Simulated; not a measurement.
# Rb2Rh2S2, r2SCAN: a self-consistent calculation at fixed positions

Program: an electronic-structure code (development build), plane waves with its own PAW datasets. The cell is a known structure type with other elements put in, then strained and with its atoms displaced. It was generated, and needn't be a real material.

## Input

Lengths are in Å, energies in eV and positions fractional. Keys for the starting density, mixing and convergence are left out.

```yaml
crystal:
  lattice:
    - [3.194711, 3.891056, 0.026977]
    - [3.177136, -3.876685, 0.007909]
    - [-0.03466, -0.015491, -6.377729]
  atoms:
    - { symbol: Rb, position: [0.403502, 0.647586, 0.782181] }
    - { symbol: Rb, position: [0.619293, 0.349844, 0.27473] }
    - { symbol: Rh, position: [0.04308, 0.0506, 0.015597] }
    - { symbol: Rh, position: [0.001932, 0.039375, 0.498814] }
    - { symbol: S, position: [0.812702, 0.216196, 0.786165] }
    - { symbol: S, position: [0.26424, 0.759212, 0.255749] }
kpoints:
  mp_grid: { grid: [4, 4, 3], shift: [0.0, 0.0, 0.0] }
magnetization:
  spin_polarized: false
scf:
  occupations: { method: fermi_dirac }
  lower_state_search: "off"
hamiltonian:
  pseudopotentials: { kind: paw }
  xc: r2scan
basis:
  ecutwfc: 500
```

## Result

- Free energy: -21199.0762 eV per cell, -3533.1794 eV per atom (its zero depends on the PAW datasets)
- Energy extrapolated to zero smearing: -21198.9867 eV per cell
- Valence electrons: 64
- k-points at the start of the run: 26
- Spin: not polarised

Electrons near each atom are the smooth valence density's integral over a sphere (radii in Å: Rb 1.40, Rh 1.40, S 1.32). The spheres may overlap, only waves up to 11 Å⁻¹ are summed, and the values aren't ionic charges.

| Atom | Electrons |
|---|---|
| Rb 1 | 7.50 |
| Rb 2 | 7.53 |
| Rh 3 | 16.20 |
| Rh 4 | 15.99 |
| S 5 | 5.54 |
| S 6 | 5.24 |

Long-wave Fourier components of the smooth valence density, as its integral over the cell times exp(-iG·r), in electrons:

| h k l | d, Å | Re | Im |
|---|---|---|---|
| 0 0 1 | 6.377 | 1.21 | -1.86 |
| 1 0 0 | 4.937 | 19.1 | -3.64 |
| 0 1 0 | 4.915 | 20.7 | -7.79 |
| 1 0 -1 | 3.926 | 0.09 | -3.55 |
| 0 1 -1 | 3.903 | 1.56 | 0.49 |
| 1 -1 0 | 3.884 | 17.9 | 5.91 |
| 0 1 1 | 3.883 | -2.19 | -0.95 |
| 1 0 1 | 3.882 | -1.02 | -3.54 |
| 1 -1 -1 | 3.324 | 10.5 | -0.34 |
| 1 -1 1 | 3.310 | -10.6 | 0.15 |
| 0 0 2 | 3.189 | 8.40 | 2.59 |
| 1 1 0 | 3.186 | 34.4 | -10.5 |
| 1 1 -1 | 2.862 | -2.28 | -2.36 |
| 1 1 1 | 2.838 | 0.59 | -4.52 |

This state isn't known to be the ground state.
